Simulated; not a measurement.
# O2Au2Se, r2SCAN: a self-consistent calculation at fixed positions

Program: an electronic-structure code (development build), plane waves with its own PAW datasets. The cell is a known structure type with other elements put in, at an estimated volume. It was generated, and needn't be a real material.

## Input

Lengths are in Å, energies in eV and positions fractional. Keys for the starting density, mixing and convergence are left out.

```yaml
crystal:
  lattice:
    - [3.559389, 0.0, 0.0]
    - [-1.779694, 3.082523, 0.0]
    - [0.0, 0.0, 6.329367]
  atoms:
    - { symbol: O, position: [0.3333, 0.6667, 0.62] }
    - { symbol: O, position: [0.6667, 0.3333, 0.38] }
    - { symbol: Au, position: [0.3333, 0.6667, 0.29] }
    - { symbol: Au, position: [0.6667, 0.3333, 0.71] }
    - { symbol: Se, position: [0.0, 0.0, 0.0] }
kpoints:
  mp_grid: { grid: [6, 6, 3], shift: [0.0, 0.0, 0.5] }
magnetization:
  spin_polarized: false
scf:
  occupations: { method: fermi_dirac, width: 0.1385 }
  lower_state_search: "off"
hamiltonian:
  pseudopotentials: { kind: paw }
  xc: r2scan
basis:
  ecutwfc: 500
```

## Result

- Free energy: -32934.6857 eV per cell, -6586.9371 eV per atom (its zero depends on the PAW datasets)
- Energy extrapolated to zero smearing: -32934.5940 eV per cell
- Valence electrons: 66
- k-points at the start of the run: 34
- Spin: not polarised

Electrons near each atom are the smooth valence density's integral over a sphere (radii in Å: O 0.95, Au 1.40, Se 1.40). The spheres may overlap, only waves up to 11 Å⁻¹ are summed, and the values aren't ionic charges.

| Atom | Electrons |
|---|---|
| O 1 | 5.67 |
| O 2 | 5.67 |
| Au 3 | 18.02 |
| Au 4 | 18.02 |
| Se 5 | 14.91 |

Long-wave Fourier components of the smooth valence density, as its integral over the cell times exp(-iG·r), in electrons:

| h k l | d, Å | Re | Im |
|---|---|---|---|
| 0 0 1 | 6.329 | -2.07 | 0.00 |
| 0 0 2 | 3.165 | -9.72 | 0.00 |
| 1 0 0 | 3.083 | -5.42 | 0.00 |
| 0 1 0 | 3.083 | -5.42 | 0.00 |
| 1 -1 0 | 3.083 | -5.43 | 0.00 |
| 1 0 1 | 2.771 | 2.69 | 0.00 |
| 1 0 -1 | 2.771 | 29.2 | 0.00 |
| 0 1 1 | 2.771 | 29.2 | 0.00 |
| 0 1 -1 | 2.771 | 2.69 | 0.00 |
| 1 -1 1 | 2.771 | 29.2 | 0.00 |
| 1 -1 -1 | 2.771 | 2.70 | 0.00 |
| 1 0 2 | 2.208 | 16.5 | 0.00 |
| 1 0 -2 | 2.208 | 14.6 | 0.00 |
| 0 1 2 | 2.208 | 14.6 | 0.00 |

This state isn't known to be the ground state.
